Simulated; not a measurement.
# Cu2Al4O8, r2SCAN: a self-consistent calculation at fixed positions

Program: an electronic-structure code (development build), plane waves with its own PAW datasets. The cell is strained, with displaced atoms. It was generated, and needn't be a real material.

## Input

Lengths are in Å, energies in eV and positions fractional. Keys for the starting density, mixing and convergence are left out.

```yaml
crystal:
  lattice:
    - [0.033034, 3.969741, 4.025624]
    - [4.050236, 0.056891, 4.001767]
    - [4.016413, 3.91206, 0.090715]
  atoms:
    - { symbol: Cu, position: [0.992599, 0.020357, 0.989505] }
    - { symbol: Cu, position: [0.243141, 0.230752, 0.255717] }
    - { symbol: Al, position: [0.626869, 0.641913, 0.622111] }
    - { symbol: Al, position: [0.113637, 0.617556, 0.643079] }
    - { symbol: Al, position: [0.640073, 0.634888, 0.125855] }
    - { symbol: Al, position: [0.613823, 0.129971, 0.618253] }
    - { symbol: O, position: [0.389329, 0.371437, 0.37824] }
    - { symbol: O, position: [0.361044, 0.862648, 0.882495] }
    - { symbol: O, position: [0.390692, 0.380292, 0.866461] }
    - { symbol: O, position: [0.881166, 0.384085, 0.88159] }
    - { symbol: O, position: [0.847983, 0.401349, 0.378332] }
    - { symbol: O, position: [0.851266, 0.877735, 0.889901] }
    - { symbol: O, position: [0.370555, 0.877718, 0.377258] }
    - { symbol: O, position: [0.867027, 0.879998, 0.36689] }
kpoints:
  mp_grid: { grid: [4, 4, 4], shift: [0.5, 0.5, 0.0] }
magnetization:
  spin_polarized: false
scf:
  occupations: { method: fermi_dirac }
  lower_state_search: "off"
hamiltonian:
  pseudopotentials: { kind: paw }
  xc: r2scan
basis:
  ecutwfc: 500
```

## Result

- Free energy: -19980.8704 eV per cell, -1427.2050 eV per atom (its zero depends on the PAW datasets)
- Energy extrapolated to zero smearing: -19980.7286 eV per cell
- Valence electrons: 98
- k-points at the start of the run: 32
- Spin: not polarised

Electrons near each atom are the smooth valence density's integral over a sphere (radii in Å: Cu 1.40, Al 1.40, O 0.95). The spheres may overlap, only waves up to 11 Å⁻¹ are summed, and the values aren't ionic charges.

| Atom | Electrons |
|---|---|
| Cu 1 | 21.19 |
| Cu 2 | 20.65 |
| Al 3 | 3.49 |
| Al 4 | 3.22 |
| Al 5 | 3.82 |
| Al 6 | 3.39 |
| O 7 | 5.86 |
| O 8 | 5.90 |
| O 9 | 5.89 |
| O 10 | 5.99 |
| O 11 | 5.93 |
| O 12 | 5.92 |
| O 13 | 6.00 |
| O 14 | 5.92 |

Long-wave Fourier components of the smooth valence density, as the integral over the cell of the density times exp(-iG·r), in electrons:

| h k l | d, Å | Re | Im |
|---|---|---|---|
| 1 1 1 | 4.648 | 12.6 | 14.5 |
| 1 0 0 | 4.598 | 13.9 | -12.4 |
| 0 1 0 | 4.559 | 15.7 | -15.7 |
| 0 0 1 | 4.508 | 14.5 | -14.1 |
| 0 1 1 | 4.016 | 0.82 | -2.37 |
| 1 1 0 | 3.967 | 0.37 | -3.91 |
| 1 0 1 | 3.911 | 2.07 | 1.70 |
| 1 2 1 | 2.846 | 27.5 | 2.35 |
| 2 1 1 | 2.826 | 27.9 | 0.27 |
| 1 -1 0 | 2.803 | 27.9 | -0.17 |
| 1 1 2 | 2.801 | 27.8 | 1.71 |
| 1 0 -1 | 2.799 | 28.0 | 0.98 |
| 0 1 -1 | 2.745 | 27.3 | 0.80 |
| 1 2 2 | 2.431 | 14.8 | -12.7 |

This state isn't known to be the ground state.
